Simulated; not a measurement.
# Cs2Au2S8, r2SCAN: a self-consistent calculation at fixed positions

Program: an electronic-structure code (development build), plane waves with its own PAW datasets. The cell is a known structure type with other elements put in, at an estimated volume. It was generated, and needn't be a real material.

## Input

Lengths are in Å, energies in eV and positions fractional. Keys for the starting density, mixing and convergence are left out.

```yaml
crystal:
  lattice:
    - [5.565906, 0.0, 0.0]
    - [-2.579238, 6.955053, 0.0]
    - [-1.135548, -3.026886, 8.805764]
  atoms:
    - { symbol: Cs, position: [0.37517, 0.64348, 0.25853] }
    - { symbol: Cs, position: [0.62483, 0.35652, 0.74147] }
    - { symbol: Au, position: [0.2537, 0.0084, 0.0099] }
    - { symbol: Au, position: [0.7463, 0.9916, 0.9901] }
    - { symbol: S, position: [0.0118, 0.0825, 0.8176] }
    - { symbol: S, position: [0.9882, 0.9175, 0.1824] }
    - { symbol: S, position: [0.6742, 0.2811, 0.1364] }
    - { symbol: S, position: [0.3258, 0.7189, 0.8636] }
    - { symbol: S, position: [0.0858, 0.186, 0.3682] }
    - { symbol: S, position: [0.9142, 0.814, 0.6318] }
    - { symbol: S, position: [0.7403, 0.2422, 0.3517] }
    - { symbol: S, position: [0.2597, 0.7578, 0.6483] }
kpoints:
  mp_grid: { grid: [4, 3, 2], shift: [0.0, 0.0, 0.5] }
magnetization:
  spin_polarized: false
scf:
  occupations: { method: gaussian, width: 0.0183 }
  lower_state_search: "off"
hamiltonian:
  pseudopotentials: { kind: paw }
  xc: r2scan
basis:
  ecutwfc: 500
```

## Result

- Free energy: -44948.9058 eV per cell, -3745.7422 eV per atom (its zero depends on the PAW datasets)
- Energy extrapolated to zero smearing: -44948.9058 eV per cell
- Valence electrons: 104
- k-points at the start of the run: 12
- Spin: not polarised

Electrons near each atom are the smooth valence density's integral over a sphere (radii in Å: Cs 1.40, Au 1.40, S 1.32). The spheres may overlap, only waves up to 11 Å⁻¹ are summed, and the values aren't ionic charges.

| Atom | Electrons |
|---|---|
| Cs 1 | 6.68 |
| Cs 2 | 6.68 |
| Au 3 | 18.16 |
| Au 4 | 18.16 |
| S 5 | 5.52 |
| S 6 | 5.52 |
| S 7 | 5.52 |
| S 8 | 5.52 |
| S 9 | 5.43 |
| S 10 | 5.43 |
| S 11 | 5.44 |
| S 12 | 5.44 |

Long-wave Fourier components of the smooth valence density, as its integral over the cell times exp(-iG·r), in electrons:

| h k l | d, Å | Re | Im |
|---|---|---|---|
| 0 0 1 | 8.806 | 32.6 | 0.00 |
| 0 1 0 | 6.577 | 36.8 | 0.00 |
| 0 1 -1 | 6.352 | 40.6 | 0.00 |
| 1 -1 0 | 5.114 | -0.98 | 0.00 |
| 1 0 0 | 5.074 | 3.02 | 0.00 |
| 1 0 -1 | 4.922 | -4.38 | 0.00 |
| 0 1 1 | 4.601 | 24.0 | 0.00 |
| 1 -1 1 | 4.455 | 4.87 | 0.00 |
| 0 0 2 | 4.403 | 9.75 | 0.00 |
| 1 -1 -1 | 4.389 | -4.42 | 0.00 |
| 0 1 -2 | 4.375 | 22.1 | 0.00 |
| 1 0 1 | 4.010 | -3.26 | 0.00 |
| 1 0 -2 | 3.793 | 0.22 | 0.00 |
| 1 1 -1 | 3.607 | 2.72 | 0.00 |

This state isn't known to be the ground state.
